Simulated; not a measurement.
# CsS, r2SCAN: a self-consistent calculation at fixed positions

Program: an electronic-structure code (development build), plane waves with its own PAW datasets. The cell is a known structure type with other elements put in, at an estimated volume. It was generated, and needn't be a real material.

## Input

Lengths are in Å, energies in eV and positions fractional. Keys for the starting density, mixing and convergence are left out.

```yaml
crystal:
  lattice:
    - [0.0, 3.172677, 3.172677]
    - [3.172677, 0.0, 3.172677]
    - [3.172677, 3.172677, 0.0]
  atoms:
    - { symbol: Cs, position: [0.0, 0.0, 0.0] }
    - { symbol: S, position: [0.5, 0.5, 0.5] }
kpoints:
  mp_grid: { grid: [5, 5, 5], shift: [0.0, 0.0, 0.0] }
magnetization:
  spin_polarized: false
scf:
  occupations: { method: fermi_dirac, width: 0.0252 }
  lower_state_search: "off"
hamiltonian:
  pseudopotentials: { kind: paw }
  xc: r2scan
basis:
  ecutwfc: 500
```

## Result

- Free energy: -6592.2244 eV per cell, -3296.1122 eV per atom (its zero depends on the PAW datasets)
- Energy extrapolated to zero smearing: -6592.2198 eV per cell
- Valence electrons: 15
- k-points at the start of the run: 10
- Spin: not polarised

Electrons near each atom are the smooth valence density's integral over a sphere (radii in Å: Cs 1.40, S 1.32). The spheres may overlap, only waves up to 11 Å⁻¹ are summed, and the values aren't ionic charges.

| Atom | Electrons |
|---|---|
| Cs 1 | 6.72 |
| S 2 | 5.16 |

Long-wave Fourier components of the smooth valence density, as its integral over the cell times exp(-iG·r), in electrons:

| h k l | d, Å | Re | Im |
|---|---|---|---|
| 0 0 1 | 3.663 | 0.65 | 0.00 |
| 0 1 0 | 3.663 | 0.65 | 0.00 |
| 1 0 0 | 3.663 | 0.65 | 0.00 |
| 1 1 1 | 3.663 | 0.65 | 0.00 |
| 0 1 1 | 3.173 | 6.24 | 0.00 |
| 1 0 1 | 3.173 | 6.24 | 0.00 |
| 1 1 0 | 3.173 | 6.24 | 0.00 |
| 0 1 -1 | 2.243 | 2.43 | 0.00 |
| 1 0 -1 | 2.243 | 2.43 | 0.00 |
| 1 1 2 | 2.243 | 2.43 | 0.00 |
| 1 2 1 | 2.243 | 2.43 | 0.00 |
| 1 -1 0 | 2.243 | 2.43 | 0.00 |
| 2 1 1 | 2.243 | 2.43 | 0.00 |
| 0 1 2 | 1.913 | -0.19 | 0.00 |

This state isn't known to be the ground state.
